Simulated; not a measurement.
# F6VHf, r2SCAN +U: a self-consistent calculation at fixed positions

Program: an electronic-structure code (development build), plane waves with its own PAW datasets. The cell matches entry 1532184 of the Crystallography Open Database, at 1.032 times its volume per atom.

## Input

Lengths are in Å, energies in eV and positions fractional. Keys for the starting density, mixing and convergence are left out.

```yaml
crystal:
  lattice:
    - [0.0, 4.0634685, 4.0634685]
    - [4.0634685, 0.0, 4.0634685]
    - [4.0634685, 4.0634685, 0.0]
  atoms:
    - { symbol: F, position: [0.24491, 0.24491, 0.75509] }
    - { symbol: F, position: [0.75509, 0.75509, 0.24491] }
    - { symbol: F, position: [0.75509, 0.24491, 0.24491] }
    - { symbol: F, position: [0.24491, 0.75509, 0.75509] }
    - { symbol: F, position: [0.24491, 0.75509, 0.24491] }
    - { symbol: F, position: [0.75509, 0.24491, 0.75509] }
    - { symbol: V, position: [0.5, 0.5, 0.5] }
    - { symbol: Hf, position: [0.0, 0.0, 0.0] }
kpoints:
  mp_grid: { grid: [4, 4, 4], shift: [0.0, 0.0, 0.0] }
magnetization:
  spin_polarized: true
scf:
  occupations: { method: methfessel_paxton, width: 0.0591 }
hamiltonian:
  pseudopotentials: { kind: paw }
  xc: r2scan
  hubbard:
    projectors: all-electron-ortho-atomic
    sites: [{ species: V, l: d, u_eff: 5.8 }]
basis:
  ecutwfc: 500
```

## Result

- Free energy: -23519.5426 eV per cell, -2939.9428 eV per atom (its zero depends on the PAW datasets)
- Energy extrapolated to zero smearing: -23519.5426 eV per cell
- Valence electrons: 81
- k-points at the start of the run: 8
- Spin: collinear
- Total spin moment of the cell: about 3.0 μB

Electrons near each atom are the smooth valence density's integral over a sphere (radii in Å: F 0.96, V 1.40, Hf 1.40). The spheres may overlap, only waves up to 11 Å⁻¹ are summed, and the values aren't ionic charges. The spin moments are the program's own, from other spheres that don't overlap.

| Atom | Electrons | Spin moment, μB |
|---|---|---|
| F 1 | 6.80 | 0.01 |
| F 2 | 6.80 | 0.01 |
| F 3 | 6.80 | 0.01 |
| F 4 | 6.80 | 0.01 |
| F 5 | 6.80 | 0.01 |
| F 6 | 6.80 | 0.01 |
| V 7 | 12.13 | 2.30 |
| Hf 8 | 24.51 | 0.01 |

Eigenvalues of the Hubbard occupation matrices (spin up; spin down):

- V 7 3d: 0.08 0.08 0.99 0.99 0.99; 0.02 0.02 0.02 0.07 0.07

Long-wave Fourier components of the smooth valence density, as its integral over the cell times exp(-iG·r), in electrons:

| h k l | d, Å | Re | Im |
|---|---|---|---|
| 0 0 1 | 4.692 | 12.1 | 0.00 |
| 0 1 0 | 4.692 | 12.1 | 0.00 |
| 1 0 0 | 4.692 | 12.1 | 0.00 |
| 1 1 1 | 4.692 | 12.1 | 0.00 |
| 0 1 1 | 4.064 | 42.3 | 0.00 |
| 1 0 1 | 4.064 | 42.3 | 0.00 |
| 1 1 0 | 4.064 | 42.3 | 0.00 |
| 0 1 -1 | 2.873 | 14.2 | 0.00 |
| 1 0 -1 | 2.873 | 14.2 | 0.00 |
| 1 1 2 | 2.873 | 14.2 | 0.00 |
| 1 -1 0 | 2.873 | 14.2 | 0.00 |
| 1 2 1 | 2.873 | 14.2 | 0.00 |
| 2 1 1 | 2.873 | 14.2 | 0.00 |
| 0 1 2 | 2.450 | 7.47 | 0.00 |

This state isn't known to be the ground state.
